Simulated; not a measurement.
# MnI, HSE06: a self-consistent calculation at fixed positions

Program: an electronic-structure code (development build), plane waves with its own PAW datasets. The cell is a known structure type with other elements put in, at an estimated volume. It was generated, and needn't be a real material.

## Input

Lengths are in Å, energies in eV and positions fractional. Keys for the starting density, mixing and convergence are left out.

```yaml
crystal:
  lattice:
    - [0.0, 3.04651783, 3.04651783]
    - [3.04651783, 0.0, 3.04651783]
    - [3.04651783, 3.04651783, 0.0]
  atoms:
    - { symbol: Mn, position: [0.25, 0.25, 0.25], spin: 4.5 }
    - { symbol: I, position: [0.0, 0.0, 0.0], spin: 0.0 }
kpoints:
  mp_grid: { grid: [3, 3, 3], shift: [0, 0, 0] }
magnetization:
  spin_polarized: true
scf:
  occupations: { method: fermi_dirac }
hamiltonian:
  pseudopotentials: { kind: paw }
  xc: hse06
basis:
  ecutwfc: 420
```

## Result

The hybrid ran on the mesh above. Its free energy and density were then corrected to a 5×5×5 mesh, by adding the change that a PBE run showed between the two meshes.

- Free energy: -11415.2244 eV per cell, -5707.6122 eV per atom (its zero depends on the PAW datasets)
- Valence electrons: 32
- k-points at the start of the run: 4
- Spin: collinear
- Total spin moment of the cell: about 4.0 μB

Electrons near each atom are the smooth valence density's integral over a sphere (radii in Å: Mn 1.40, I 1.40). The spheres may overlap, only waves up to 11 Å⁻¹ are summed, and the values aren't ionic charges. The spin moments are the program's own, from other spheres that don't overlap.

| Atom | Electrons | Spin moment, μB |
|---|---|---|
| Mn 1 | 14.14 | 4.08 |
| I 2 | 15.28 | 0.03 |

Long-wave Fourier components of the smooth valence density, as its integral over the cell times exp(-iG·r), in electrons:

| h k l | d, Å | Re | Im |
|---|---|---|---|
| 0 0 1 | 3.518 | 11.3 | -11.3 |
| 0 1 0 | 3.518 | 11.3 | -11.3 |
| 1 0 0 | 3.518 | 11.3 | -11.3 |
| 1 1 1 | 3.518 | 11.3 | 11.3 |
| 0 1 1 | 3.046 | -0.18 | 0.00 |
| 1 0 1 | 3.046 | -0.18 | 0.00 |
| 1 1 0 | 3.046 | -0.18 | 0.00 |
| 0 1 -1 | 2.154 | 15.3 | 0.00 |
| 1 0 -1 | 2.154 | 15.3 | 0.00 |
| 1 1 2 | 2.154 | 15.3 | 0.00 |
| 1 2 1 | 2.154 | 15.3 | 0.00 |
| 1 -1 0 | 2.154 | 15.3 | 0.00 |
| 2 1 1 | 2.154 | 15.3 | 0.00 |
| 0 1 2 | 1.837 | 5.73 | 6.93 |

This state isn't known to be the ground state.
